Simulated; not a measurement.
# Pb3La, r2SCAN: a self-consistent calculation at fixed positions

Program: an electronic-structure code (development build), plane waves with its own PAW datasets. The cell is a known structure type with other elements put in, at an estimated volume, with no exact symmetry. It was generated, and needn't be a real material.

## Input

Lengths are in Å, energies in eV and positions fractional. Keys for the starting density, mixing and convergence are left out.

```yaml
crystal:
  lattice:
    - [4.91265707, 0.00074281, -0.00301161]
    - [0.00074281, 4.90765925, 0.00185501]
    - [-0.00301161, 0.00185501, 4.91274084]
  atoms:
    - { symbol: Pb, position: [0.983426, 0.568377, 0.563558] }
    - { symbol: Pb, position: [0.55062, 0.961803, 0.483985] }
    - { symbol: Pb, position: [0.408522, 0.509751, 0.036805] }
    - { symbol: La, position: [0.951774, 0.054465, 0.972415] }
kpoints:
  mp_grid: { grid: [4, 4, 4], shift: [0.0, 0.5, 0.0] }
magnetization:
  spin_polarized: false
scf:
  occupations: { method: cold, width: 0.014 }
  lower_state_search: "off"
hamiltonian:
  pseudopotentials: { kind: paw }
  xc: r2scan
basis:
  ecutwfc: 500
```

## Result

- Free energy: -42028.4119 eV per cell, -10507.1030 eV per atom (its zero depends on the PAW datasets)
- Energy extrapolated to zero smearing: -42028.4119 eV per cell
- Valence electrons: 53
- k-points at the start of the run: 32
- Spin: not polarised

Electrons near each atom are the smooth valence density's integral over a sphere (radii in Å: Pb 1.40, La 1.40). The spheres may overlap, only waves up to 11 Å⁻¹ are summed, and the values aren't ionic charges.

| Atom | Electrons |
|---|---|
| Pb 1 | 12.17 |
| Pb 2 | 12.14 |
| Pb 3 | 12.09 |
| La 4 | 8.25 |

Long-wave Fourier components of the smooth valence density, as its integral over the cell times exp(-iG·r), in electrons:

| h k l | d, Å | Re | Im |
|---|---|---|---|
| 0 0 1 | 4.913 | -3.10 | 1.89 |
| 1 0 0 | 4.913 | -1.72 | 0.79 |
| 0 1 0 | 4.908 | -3.37 | 5.30 |
| 1 0 -1 | 3.476 | -0.80 | -13.3 |
| 0 1 1 | 3.473 | -5.73 | -7.52 |
| 1 1 0 | 3.473 | -4.40 | 7.50 |
| 1 0 1 | 3.472 | -3.60 | 0.05 |
| 1 -1 0 | 3.471 | -3.94 | 8.25 |
| 0 1 -1 | 3.471 | -4.14 | -5.35 |
| 1 -1 -1 | 2.837 | 17.5 | 8.32 |
| 1 1 -1 | 2.836 | 22.6 | 3.28 |
| 1 1 1 | 2.835 | 22.5 | -2.06 |
| 1 -1 1 | 2.833 | 22.2 | 3.22 |
| 0 0 2 | 2.456 | 17.5 | -4.78 |

This state isn't known to be the ground state.
